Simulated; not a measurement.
# F6CsBrC, a composed functional: a self-consistent calculation at fixed positions

Program: an electronic-structure code (development build), plane waves with its own PAW datasets. The cell is a crystal's, with a point defect. It was generated, and needn't be a real material.

## Input

Lengths are in Å, energies in eV and positions fractional. Keys for the starting density, mixing and convergence are left out.

```yaml
crystal:
  lattice:
    - [5.192671, -0.011492, -0.023604]
    - [-0.599332, 5.162702, -0.011503]
    - [-0.609716, -0.671744, 5.220759]
  atoms:
    - { symbol: F, position: [0.06122, 0.786065, 0.709392] }
    - { symbol: F, position: [0.696615, 0.095654, 0.82427] }
    - { symbol: F, position: [0.821603, 0.694594, 0.101042] }
    - { symbol: F, position: [0.936105, 0.196163, 0.284212] }
    - { symbol: F, position: [0.291889, 0.92169, 0.214593] }
    - { symbol: F, position: [0.178785, 0.311823, 0.927658] }
    - { symbol: Cs, position: [0.491612, 0.514384, 0.488077] }
    - { symbol: Br, position: [0.999863, 0.989804, 0.995339] }
    - { symbol: C, position: [0.343184, 0.983973, 0.835232] }
kpoints:
  mp_grid: { grid: [4, 4, 4], shift: [0.0, 0.0, 0.5] }
magnetization:
  spin_polarized: false
scf:
  occupations: { method: fermi_dirac, width: 0.019 }
  lower_state_search: "off"
hamiltonian:
  pseudopotentials: { kind: paw }
  xc: { exchange: { b88: 0.56, slater: 0.44 }, correlation: lda }
basis:
  ecutwfc: 420
```

## Result

- Free energy: -13502.6085 eV per cell, -1500.2898 eV per atom (its zero depends on the PAW datasets)
- Energy extrapolated to zero smearing: -13502.6085 eV per cell
- Valence electrons: 62
- k-points at the start of the run: 32
- Spin: not polarised

Electrons near each atom are the smooth valence density's integral over a sphere (radii in Å: F 0.96, Cs 1.40, Br 1.40, C 1.06). The spheres may overlap, only waves up to 11 Å⁻¹ are summed, and the values aren't ionic charges.

| Atom | Electrons |
|---|---|
| F 1 | 6.76 |
| F 2 | 6.71 |
| F 3 | 6.70 |
| F 4 | 6.70 |
| F 5 | 6.70 |
| F 6 | 6.69 |
| Cs 7 | 6.70 |
| Br 8 | 7.62 |
| C 9 | 3.30 |

Long-wave Fourier components of the smooth valence density, as its integral over the cell times exp(-iG·r), in electrons:

| h k l | d, Å | Re | Im |
|---|---|---|---|
| 0 0 1 | 5.216 | 12.7 | 0.69 |
| 0 1 0 | 5.117 | 11.8 | 0.80 |
| 1 0 0 | 5.110 | 10.7 | -2.95 |
| 1 0 -1 | 3.924 | 6.89 | 1.52 |
| 0 1 -1 | 3.918 | 8.15 | -3.22 |
| 1 -1 0 | 3.883 | 4.24 | -2.21 |
| 0 1 1 | 3.435 | 7.27 | -0.24 |
| 1 0 1 | 3.427 | 7.90 | -1.55 |
| 1 1 0 | 3.397 | 4.05 | -1.57 |
| 1 -1 -1 | 3.119 | 1.57 | 2.51 |
| 1 -1 1 | 3.110 | 3.77 | -3.10 |
| 1 1 -1 | 3.108 | 4.97 | 1.07 |
| 1 1 1 | 2.642 | -24.8 | -0.22 |
| 0 0 2 | 2.608 | -8.67 | 2.69 |

This state isn't known to be the ground state.
